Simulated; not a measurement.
# I4Sb4Se8Mn4, PBE: a self-consistent calculation at fixed positions

Program: an electronic-structure code (development build), plane waves with its own PAW datasets. The cell is a crystal's, with a point defect. It was generated, and needn't be a real material.

## Input

Lengths are in Å, energies in eV and positions fractional. Keys for the starting density, mixing and convergence are left out.

```yaml
crystal:
  lattice:
    - [-0.001187, 8.332547, 0.064227]
    - [6.843253, -2.084116, 0.015009]
    - [0.182419, 4.085855, -10.304877]
  atoms:
    - { symbol: I, position: [0.202948, 0.727877, 0.930004] }
    - { symbol: I, position: [0.676204, 0.70786, 0.937388] }
    - { symbol: Sb, position: [0.258508, 0.310945, 0.077714] }
    - { symbol: I, position: [0.758171, 0.276473, 0.099409] }
    - { symbol: Sb, position: [0.546017, 0.608811, 0.316229] }
    - { symbol: I, position: [0.984447, 0.611669, 0.303144] }
    - { symbol: Sb, position: [0.958554, 0.376285, 0.711065] }
    - { symbol: Sb, position: [0.512245, 0.365325, 0.69294] }
    - { symbol: Se, position: [0.181631, 0.101461, 0.718362] }
    - { symbol: Se, position: [0.64717, 0.14105, 0.754602] }
    - { symbol: Se, position: [0.294656, 0.859355, 0.273183] }
    - { symbol: Se, position: [0.864101, 0.847772, 0.220871] }
    - { symbol: Se, position: [0.432378, 0.712627, 0.551719] }
    - { symbol: Se, position: [0.852551, 0.65036, 0.579885] }
    - { symbol: Se, position: [0.135766, 0.311803, 0.474001] }
    - { symbol: Se, position: [0.550057, 0.294588, 0.435024] }
    - { symbol: Mn, position: [0.272493, 0.031324, 0.498513], spin: 4.5 }
    - { symbol: Mn, position: [0.695762, 0.998444, 0.502747], spin: 4.5 }
    - { symbol: Mn, position: [0.022418, 0.979736, 0.016689], spin: 4.5 }
    - { symbol: Mn, position: [0.453922, 0.934303, 0.002741], spin: 4.5 }
kpoints:
  mp_grid: { grid: [3, 3, 2], shift: [0.5, 0.5, 0.0] }
magnetization:
  spin_polarized: true
scf:
  occupations: { method: fermi_dirac }
hamiltonian:
  pseudopotentials: { kind: paw }
  xc: pbe
basis:
  ecutwfc: 420
```

## Result

- Free energy: -115335.1336 eV per cell, -5766.7567 eV per atom (its zero depends on the PAW datasets)
- Energy extrapolated to zero smearing: -115334.9895 eV per cell
- Valence electrons: 316
- k-points at the start of the run: 10
- Spin: collinear

Electrons near each atom are the smooth valence density's integral over a sphere (radii in Å: I 1.40, Sb 1.40, Se 1.40, Mn 1.40). The spheres may overlap, only waves up to 11 Å⁻¹ are summed, and the values aren't ionic charges. The spin moments are the program's own, from other spheres that don't overlap.

| Atom | Electrons | Spin moment, μB |
|---|---|---|
| I 1 | 15.19 | 0.03 |
| I 2 | 15.09 | 0.02 |
| Sb 3 | 12.87 | -0.49 |
| I 4 | 15.03 | -0.02 |
| Sb 5 | 12.99 | 0.03 |
| I 6 | 15.05 | -0.16 |
| Sb 7 | 12.96 | 0.02 |
| Sb 8 | 12.98 | 0.03 |
| Se 9 | 15.00 | -0.03 |
| Se 10 | 15.12 | 0.02 |
| Se 11 | 14.92 | -0.04 |
| Se 12 | 15.17 | -0.05 |
| Se 13 | 15.02 | 0.04 |
| Se 14 | 14.84 | -0.07 |
| Se 15 | 14.93 | -0.04 |
| Se 16 | 15.03 | 0.00 |
| Mn 17 | 14.17 | 3.61 |
| Mn 18 | 13.75 | 4.17 |
| Mn 19 | 14.13 | 3.53 |
| Mn 20 | 13.91 | 4.07 |

Long-wave Fourier components of the smooth valence density, as its integral over the cell times exp(-iG·r), in electrons:

| h k l | d, Å | Re | Im |
|---|---|---|---|
| 0 0 1 | 10.337 | -23.7 | -2.04 |
| 1 0 0 | 7.465 | -12.5 | -1.48 |
| 1 0 1 | 7.410 | 13.8 | -8.11 |
| 0 1 0 | 6.842 | 17.1 | 7.67 |
| 1 -1 0 | 5.930 | -1.38 | -23.5 |
| 1 -1 1 | 5.864 | -8.70 | 0.14 |
| 0 1 1 | 5.740 | 49.8 | 19.9 |
| 0 1 -1 | 5.671 | -14.3 | 13.5 |
| 1 0 -1 | 5.242 | 16.4 | 9.55 |
| 1 0 2 | 5.185 | -8.27 | -31.2 |
| 0 0 2 | 5.168 | 31.0 | -13.4 |
| 1 -1 -1 | 4.636 | -0.49 | 11.4 |
| 1 -1 2 | 4.544 | 11.9 | 12.6 |
| 1 1 1 | 4.469 | 32.5 | -2.36 |

A later search on this cell and these settings reached a state 3.8 meV per atom lower, so the state above isn't the ground state.
